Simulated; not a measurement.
# V2O2Cl2, PBE with spin-orbit coupling: a self-consistent calculation at fixed positions

Program: an electronic-structure code (development build), plane waves with its own PAW datasets. The cell is a known structure type with other elements put in, then strained and with its atoms displaced. It was generated, and needn't be a real material.

## Input

Lengths are in Å, energies in eV and positions fractional. Keys for the starting density, mixing and convergence are left out.

```yaml
crystal:
  lattice:
    - [3.711855, -0.014787, -0.012926]
    - [-0.01324, 3.307484, -0.028292]
    - [-0.028849, -0.070521, 8.431677]
  atoms:
    - { symbol: V, position: [0.26912, 0.256729, 0.132386], spin: 2, spin_axis: [0.99999, -0.00398, -0.00348] }
    - { symbol: V, position: [0.70403, 0.740282, 0.886465], spin: 2, spin_axis: [0.99999, -0.00398, -0.00348] }
    - { symbol: O, position: [0.29384, 0.691031, 0.956038] }
    - { symbol: O, position: [0.74454, 0.311769, 0.065931] }
    - { symbol: Cl, position: [0.27516, 0.804965, 0.356291] }
    - { symbol: Cl, position: [0.764214, 0.266291, 0.685566] }
kpoints:
  mp_grid: { grid: [5, 5, 2], shift: [0.0, 0.0, 0.5] }
magnetization:
  noncollinear: true
  spin_orbit: true
scf:
  occupations: { method: fermi_dirac }
hamiltonian:
  pseudopotentials: { kind: paw_fr }
  xc: pbe
basis:
  ecutwfc: 420
```

## Result

- Free energy: -9123.4440 eV per cell, -1520.5740 eV per atom (its zero depends on the PAW datasets)
- Energy extrapolated to zero smearing: -9123.3856 eV per cell
- Valence electrons: 52
- k-points at the start of the run: 50
- Spin: spinor wavefunctions
- Total spin moment of the cell: about (3.8, -0.1, -1.2) μB

Electrons near each atom are the smooth valence density's integral over a sphere (radii in Å: V 1.40, O 0.95, Cl 1.28). The spheres may overlap, only waves up to 11 Å⁻¹ are summed, and the values aren't ionic charges. The spin moments are the program's own, under a smooth weight round each atom that overlaps its neighbours', so an atom can show some of a neighbour's spin and they needn't add up to the total.

| Atom | Electrons | Spin moment (x, y, z), μB |
|---|---|---|
| V 1 | 12.43 | 1.73, -0.03, -0.57 |
| V 2 | 13.09 | 1.50, -0.03, -0.49 |
| O 3 | 5.83 | 0.28, -0.01, -0.09 |
| O 4 | 5.73 | 0.23, -0.01, -0.08 |
| Cl 5 | 6.19 | 0.02, 0.00, -0.01 |
| Cl 6 | 6.26 | 0.04, 0.00, -0.01 |

Long-wave Fourier components of the smooth valence density, as its integral over the cell times exp(-iG·r), in electrons:

| h k l | d, Å | Re | Im |
|---|---|---|---|
| 0 0 1 | 8.431 | 21.5 | -0.95 |
| 0 0 2 | 4.215 | 3.85 | 0.12 |
| 1 0 0 | 3.712 | -5.68 | -0.05 |
| 1 0 -1 | 3.406 | 12.1 | 1.73 |
| 1 0 1 | 3.388 | -19.7 | 1.04 |
| 0 1 0 | 3.307 | -3.52 | -0.22 |
| 0 1 -1 | 3.097 | 4.03 | 1.37 |
| 0 1 1 | 3.061 | -12.9 | -0.98 |
| 0 0 3 | 2.810 | -0.42 | -1.48 |
| 1 0 -2 | 2.795 | 3.40 | 2.24 |
| 1 0 2 | 2.776 | -6.18 | -2.66 |
| 0 1 -2 | 2.624 | 21.8 | 2.40 |
| 0 1 2 | 2.581 | -26.1 | 4.99 |
| 1 -1 0 | 2.479 | 2.53 | 1.30 |

This state isn't known to be the ground state.
